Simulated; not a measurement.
# La2N2Br2, a composed functional: a self-consistent calculation at fixed positions

Program: an electronic-structure code (development build), plane waves with its own PAW datasets. The cell is a known structure type with other elements put in, at an estimated volume. It was generated, and needn't be a real material.

## Input

Lengths are in Å, energies in eV and positions fractional. Keys for the starting density, mixing and convergence are left out.

```yaml
crystal:
  lattice:
    - [4.356262, 0.0, 0.0]
    - [0.0, 3.71508, 0.0]
    - [0.0, 0.0, 9.242774]
  atoms:
    - { symbol: La, position: [0.0, 0.5, 0.08] }
    - { symbol: La, position: [0.5, 0.0, 0.92] }
    - { symbol: "N", position: [0.0, 0.0, 0.95] }
    - { symbol: "N", position: [0.5, 0.5, 0.05] }
    - { symbol: Br, position: [0.0, 0.0, 0.33] }
    - { symbol: Br, position: [0.5, 0.5, 0.67] }
kpoints:
  mp_grid: { grid: [3, 3, 1], shift: [0, 0, 0] }
magnetization:
  spin_polarized: false
scf:
  occupations: { method: fermi_dirac }
hamiltonian:
  pseudopotentials: { kind: paw }
  xc:
    exchange: hjs_pbesol
    correlation: pbesol
    exx: { coeff: 0.213, omega: 0.244 }
basis:
  ecutwfc: 420
```

## Result

The hybrid ran on the mesh above. Its free energy and density were then corrected to a 4×5×2 mesh, by adding the change that a PBEsol run showed between the two meshes.

- Free energy: -18630.9164 eV per cell, -3105.1527 eV per atom (its zero depends on the PAW datasets)
- Valence electrons: 46
- k-points at the start of the run: 4
- Spin: not polarised

Electrons near each atom are the smooth valence density's integral over a sphere (radii in Å: La 1.40, N 1.02, Br 1.40). The spheres may overlap, only waves up to 11 Å⁻¹ are summed, and the values aren't ionic charges.

| Atom | Electrons |
|---|---|
| La 1 | 8.76 |
| La 2 | 8.76 |
| N 3 | 5.04 |
| N 4 | 5.04 |
| Br 5 | 6.04 |
| Br 6 | 6.04 |

Long-wave Fourier components of the smooth valence density, as its integral over the cell times exp(-iG·r), in electrons:

| h k l | d, Å | Re | Im |
|---|---|---|---|
| 0 0 1 | 9.243 | 19.9 | 0.00 |
| 0 0 2 | 4.621 | 9.22 | 0.00 |
| 1 0 1 | 3.941 | 0.00 | -10.5 |
| 1 0 -1 | 3.941 | 0.00 | 10.5 |
| 0 1 1 | 3.447 | 0.00 | 0.84 |
| 0 1 -1 | 3.447 | 0.00 | -0.84 |
| 1 0 2 | 3.170 | 0.00 | 1.96 |
| 1 0 -2 | 3.170 | 0.00 | -1.96 |
| 0 0 3 | 3.081 | 10.8 | 0.00 |
| 0 1 2 | 2.896 | 0.00 | 14.9 |
| 0 1 -2 | 2.896 | 0.00 | -14.9 |
| 1 1 0 | 2.827 | 4.46 | 0.00 |
| 1 -1 0 | 2.827 | 4.46 | 0.00 |
| 1 1 1 | 2.703 | -1.92 | 0.00 |

This state isn't known to be the ground state.
